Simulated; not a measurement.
# Mo4S8Ga, PBE: a self-consistent calculation at fixed positions

Program: an electronic-structure code (development build), plane waves with its own PAW datasets. The cell is a slab in vacuum. It was generated, and needn't be a real material.

## Input

Lengths are in Å, energies in eV and positions fractional. Keys for the starting density, mixing and convergence are left out.

```yaml
crystal:
  lattice:
    - [6.834895, 0.0, 0.0]
    - [-0.026521, -6.865878, 0.0]
    - [0.0, 0.0, 18.91540723]
  atoms:
    - { symbol: Mo, position: [0.533704, 0.251084, 0.44752155] }
    - { symbol: Mo, position: [0.957229, 0.262312, 0.44693366] }
    - { symbol: Mo, position: [0.762623, 0.450943, 0.55265183] }
    - { symbol: Mo, position: [0.757502, 0.03729, 0.5503817] }
    - { symbol: S, position: [0.015652, 0.251545, 0.5708597] }
    - { symbol: S, position: [0.491222, 0.255467, 0.5701218] }
    - { symbol: S, position: [0.750709, 0.98239, 0.42945724] }
    - { symbol: S, position: [0.749781, 0.50909, 0.43335155] }
    - { symbol: S, position: [0.519056, 0.762995, 0.57011616] }
    - { symbol: S, position: [0.980042, 0.759989, 0.56663394] }
    - { symbol: S, position: [0.238145, 0.469063, 0.42914031] }
    - { symbol: S, position: [0.254619, 0.02495, 0.43782892] }
    - { symbol: Ga, position: [0.264303, 0.759468, 0.50096612] }
kpoints:
  mp_grid: { grid: [3, 3, 1], shift: [0.0, 0.5, 0.0] }
magnetization:
  spin_polarized: false
scf:
  occupations: { method: fermi_dirac }
hamiltonian:
  pseudopotentials: { kind: paw }
  xc: pbe
basis:
  ecutwfc: 420
```

## Result

- Free energy: -30830.3028 eV per cell, -2371.5618 eV per atom (its zero depends on the PAW datasets)
- Energy extrapolated to zero smearing: -30830.1810 eV per cell
- Valence electrons: 117
- k-points at the start of the run: 5
- Spin: not polarised

Electrons near each atom are the smooth valence density's integral over a sphere (radii in Å: Mo 1.40, S 1.32, Ga 1.40). The spheres may overlap, only waves up to 11 Å⁻¹ are summed, and the values aren't ionic charges.

| Atom | Electrons |
|---|---|
| Mo 1 | 12.87 |
| Mo 2 | 12.97 |
| Mo 3 | 12.98 |
| Mo 4 | 12.91 |
| S 5 | 5.64 |
| S 6 | 5.56 |
| S 7 | 5.51 |
| S 8 | 5.72 |
| S 9 | 5.40 |
| S 10 | 5.39 |
| S 11 | 5.39 |
| S 12 | 5.46 |
| Ga 13 | 12.41 |

Long-wave Fourier components of the smooth valence density, as the integral over the cell of the density times exp(-iG·r), in electrons:

| h k l | d, Å | Re | Im |
|---|---|---|---|
| 0 0 1 | 18.915 | -108 | 0.13 |
| 0 0 2 | 9.458 | 82.5 | -0.17 |
| 0 1 0 | 6.866 | 0.49 | -19.9 |
| 1 0 0 | 6.835 | 0.53 | 18.7 |
| 0 1 1 | 6.454 | -6.61 | 18.5 |
| 0 1 -1 | 6.454 | 5.44 | 17.3 |
| 1 0 1 | 6.428 | -6.13 | -16.5 |
| 1 0 -1 | 6.428 | 5.24 | -17.1 |
| 0 0 3 | 6.305 | -49.4 | 0.12 |
| 0 1 2 | 5.556 | 11.7 | -13.3 |
| 0 1 -2 | 5.556 | -10.1 | -11.2 |
| 1 0 2 | 5.540 | 10.6 | 11.0 |
| 1 0 -2 | 5.540 | -10.1 | 12.2 |
| 1 -1 0 | 4.853 | -19.4 | 0.58 |

This state isn't known to be the ground state.
